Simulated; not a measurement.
# Ge4Yb4YIr3, PBE: a self-consistent calculation at fixed positions

Program: an electronic-structure code (development build), plane waves with its own PAW datasets. The cell is a crystal's, with a point defect. It was generated, and needn't be a real material.

## Input

Lengths are in Å, energies in eV and positions fractional. Keys for the starting density, mixing and convergence are left out.

```yaml
crystal:
  lattice:
    - [7.156366, 0.022432, -0.092413]
    - [0.013925, 4.313186, 0.02314]
    - [-0.102884, 0.041502, 7.888138]
  atoms:
    - { symbol: Ge, position: [0.215711, 0.273954, 0.131271] }
    - { symbol: Ge, position: [0.282497, 0.802601, 0.626292] }
    - { symbol: Ge, position: [0.7145, 0.223033, 0.386605] }
    - { symbol: Ge, position: [0.791948, 0.732483, 0.87836] }
    - { symbol: Yb, position: [0.981814, 0.230374, 0.697257] }
    - { symbol: Yb, position: [0.482472, 0.749265, 0.184708] }
    - { symbol: Yb, position: [0.492617, 0.281196, 0.82539] }
    - { symbol: Yb, position: [0.986982, 0.714474, 0.308917] }
    - { symbol: "Y", position: [0.327613, 0.254775, 0.420955] }
    - { symbol: Ir, position: [0.152228, 0.719422, 0.946852] }
    - { symbol: Ir, position: [0.86092, 0.261165, 0.048152] }
    - { symbol: Ir, position: [0.679577, 0.768445, 0.563731] }
kpoints:
  mp_grid: { grid: [3, 4, 3], shift: [0.5, 0.0, 0.0] }
magnetization:
  spin_polarized: false
scf:
  occupations: { method: fermi_dirac }
  lower_state_search: "off"
hamiltonian:
  pseudopotentials: { kind: paw }
  xc: pbe
basis:
  ecutwfc: 420
```

## Result

- Free energy: -112020.2138 eV per cell, -9335.0178 eV per atom (its zero depends on the PAW datasets)
- Energy extrapolated to zero smearing: -112019.9318 eV per cell
- Valence electrons: 214
- k-points at the start of the run: 19
- Spin: not polarised

Electrons near each atom are the smooth valence density's integral over a sphere (radii in Å: Ge 1.40, Yb 1.40, Y 1.40, Ir 1.40). The spheres may overlap, only waves up to 11 Å⁻¹ are summed, and the values aren't ionic charges.

| Atom | Electrons |
|---|---|
| Ge 1 | 13.44 |
| Ge 2 | 13.12 |
| Ge 3 | 13.15 |
| Ge 4 | 13.20 |
| Yb 5 | 22.09 |
| Yb 6 | 22.13 |
| Yb 7 | 22.04 |
| Yb 8 | 22.12 |
| Y 9 | 9.36 |
| Ir 10 | 15.94 |
| Ir 11 | 15.93 |
| Ir 12 | 15.92 |

Long-wave Fourier components of the smooth valence density, as its integral over the cell times exp(-iG·r), in electrons:

| h k l | d, Å | Re | Im |
|---|---|---|---|
| 0 0 1 | 7.886 | 9.78 | 1.89 |
| 1 0 0 | 7.154 | 8.35 | 5.45 |
| 1 0 -1 | 5.369 | 5.51 | -9.35 |
| 1 0 1 | 5.231 | -2.50 | -8.39 |
| 0 1 0 | 4.313 | -5.23 | 4.94 |
| 0 0 2 | 3.943 | -19.3 | -0.04 |
| 0 1 1 | 3.801 | 11.2 | -0.89 |
| 0 1 -1 | 3.767 | -33.1 | -10.3 |
| 1 1 0 | 3.704 | 1.33 | -1.02 |
| 1 -1 0 | 3.683 | -5.86 | 4.02 |
| 2 0 0 | 3.577 | 15.7 | 10.1 |
| 1 0 -2 | 3.492 | 19.8 | 5.25 |
| 1 0 2 | 3.416 | -17.4 | 6.95 |
| 1 -1 -1 | 3.366 | -5.17 | -7.53 |

This state isn't known to be the ground state.
